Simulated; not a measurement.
# Ru2Sr3O5Cl2, PBE: a self-consistent calculation at fixed positions

Program: an electronic-structure code (development build), plane waves with its own PAW datasets. The cell is a known structure type with other elements put in, at an estimated volume. It was generated, and needn't be a real material.

## Input

Lengths are in Å, energies in eV and positions fractional. Keys for the starting density, mixing and convergence are left out.

```yaml
crystal:
  lattice:
    - [0.0, 3.958756, 0.0]
    - [3.958756, 0.0, 0.0]
    - [1.979378, 1.979378, -11.90603]
  atoms:
    - { symbol: Ru, position: [0.42101, 0.42101, 0.15798] }
    - { symbol: Ru, position: [0.57899, 0.57899, 0.84202] }
    - { symbol: Sr, position: [0.0, 0.0, 0.0] }
    - { symbol: O, position: [0.5, 0.5, 0.0] }
    - { symbol: Cl, position: [0.29498, 0.29498, 0.41004] }
    - { symbol: Cl, position: [0.70502, 0.70502, 0.58996] }
    - { symbol: O, position: [0.0901, 0.5901, 0.8198] }
    - { symbol: O, position: [0.5901, 0.0901, 0.8198] }
    - { symbol: O, position: [0.9099, 0.4099, 0.1802] }
    - { symbol: O, position: [0.4099, 0.9099, 0.1802] }
    - { symbol: Sr, position: [0.15742, 0.15742, 0.68516] }
    - { symbol: Sr, position: [0.84258, 0.84258, 0.31484] }
kpoints:
  mp_grid: { grid: [5, 5, 2], shift: [0.5, 0.5, 0.5] }
magnetization:
  spin_polarized: false
scf:
  occupations: { method: fermi_dirac }
  lower_state_search: "off"
hamiltonian:
  pseudopotentials: { kind: paw }
  xc: pbe
basis:
  ecutwfc: 420
```

## Result

- Free energy: -27395.5048 eV per cell, -2282.9587 eV per atom (its zero depends on the PAW datasets)
- Energy extrapolated to zero smearing: -27395.4150 eV per cell
- Valence electrons: 106
- k-points at the start of the run: 15
- Spin: not polarised

Electrons near each atom are the smooth valence density's integral over a sphere (radii in Å: Ru 1.40, Sr 1.40, O 0.95, Cl 1.28). The spheres may overlap, only waves up to 11 Å⁻¹ are summed, and the values aren't ionic charges.

| Atom | Electrons |
|---|---|
| Ru 1 | 15.79 |
| Ru 2 | 15.79 |
| Sr 3 | 8.00 |
| O 4 | 5.80 |
| Cl 5 | 6.27 |
| Cl 6 | 6.27 |
| O 7 | 5.72 |
| O 8 | 5.72 |
| O 9 | 5.72 |
| O 10 | 5.72 |
| Sr 11 | 8.10 |
| Sr 12 | 8.10 |

Long-wave Fourier components of the smooth valence density, as its integral over the cell times exp(-iG·r), in electrons:

| h k l | d, Å | Re | Im |
|---|---|---|---|
| 0 0 1 | 11.906 | 23.4 | 0.00 |
| 0 0 2 | 5.953 | -17.9 | 0.00 |
| 0 0 3 | 3.969 | -19.2 | 0.00 |
| 0 1 0 | 3.905 | -15.4 | 0.00 |
| 0 1 1 | 3.905 | -15.4 | 0.00 |
| 1 0 0 | 3.905 | -15.4 | 0.00 |
| 1 0 1 | 3.905 | -15.4 | 0.00 |
| 0 1 2 | 3.543 | -5.64 | 0.00 |
| 0 1 -1 | 3.543 | -5.64 | 0.00 |
| 1 0 2 | 3.543 | -5.64 | 0.00 |
| 1 0 -1 | 3.543 | -5.64 | 0.00 |
| 0 1 3 | 3.044 | 10.4 | 0.00 |
| 0 1 -2 | 3.044 | 10.4 | 0.00 |
| 1 0 3 | 3.044 | 10.4 | 0.00 |

This state isn't known to be the ground state.
